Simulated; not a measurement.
# NTlCa3, revPBE with spin-orbit coupling: a self-consistent calculation at fixed positions

Program: an electronic-structure code (development build), plane waves with its own PAW datasets. The cell is a known structure type with other elements put in, then strained and with its atoms displaced. It was generated, and needn't be a real material.

## Input

Lengths are in Å, energies in eV and positions fractional. Keys for the starting density, mixing and convergence are left out.

```yaml
crystal:
  lattice:
    - [4.758649, 0.060148, 0.038749]
    - [0.060148, 4.771934, -0.084209]
    - [0.038749, -0.084209, 4.8377]
  atoms:
    - { symbol: "N", position: [0.507994, 0.495807, 0.509883] }
    - { symbol: Tl, position: [0.990497, 0.007024, 0.980659] }
    - { symbol: Ca, position: [0.00083, 0.510213, 0.523926] }
    - { symbol: Ca, position: [0.511919, 0.986063, 0.486967] }
    - { symbol: Ca, position: [0.492162, 0.505472, 0.995406] }
kpoints:
  mp_grid: { grid: [4, 4, 4], shift: [0.0, 0.0, 0.0] }
magnetization:
  noncollinear: true
  spin_orbit: true
scf:
  occupations: { method: fermi_dirac }
hamiltonian:
  pseudopotentials: { kind: paw_fr }
  xc: revpbe
basis:
  ecutwfc: 420
```

## Result

- Free energy: -17338.5097 eV per cell, -3467.7019 eV per atom (its zero depends on the PAW datasets)
- Energy extrapolated to zero smearing: -17338.4581 eV per cell
- Valence electrons: 48
- k-points at the start of the run: 36
- Spin: spinor wavefunctions, with every site's spin moment under 0.01 μB

Electrons near each atom are the smooth valence density's integral over a sphere (radii in Å: N 1.02, Tl 1.40, Ca 1.40). The spheres may overlap, only waves up to 11 Å⁻¹ are summed, and the values aren't ionic charges.

| Atom | Electrons |
|---|---|
| N 1 | 4.80 |
| Tl 2 | 11.44 |
| Ca 3 | 8.61 |
| Ca 4 | 8.60 |
| Ca 5 | 8.58 |

Long-wave Fourier components of the smooth valence density, as its integral over the cell times exp(-iG·r), in electrons:

| h k l | d, Å | Re | Im |
|---|---|---|---|
| 0 0 1 | 4.835 | -2.14 | 2.26 |
| 0 1 0 | 4.769 | -2.20 | 0.84 |
| 1 0 0 | 4.757 | -2.16 | 0.99 |
| 0 1 -1 | 3.457 | 5.56 | -0.06 |
| 1 0 1 | 3.420 | 5.58 | 1.49 |
| 1 1 0 | 3.412 | 5.62 | 0.47 |
| 1 0 -1 | 3.363 | 5.52 | -2.40 |
| 0 1 1 | 3.337 | 5.43 | -1.83 |
| 1 -1 0 | 3.325 | 5.49 | 1.63 |
| 1 1 -1 | 2.805 | 18.8 | -0.81 |
| 1 -1 1 | 2.788 | 18.6 | 1.55 |
| 1 1 1 | 2.771 | 18.5 | 0.73 |
| 1 -1 -1 | 2.695 | 17.9 | 0.03 |
| 0 0 2 | 2.417 | 21.4 | 0.53 |

This state isn't known to be the ground state.
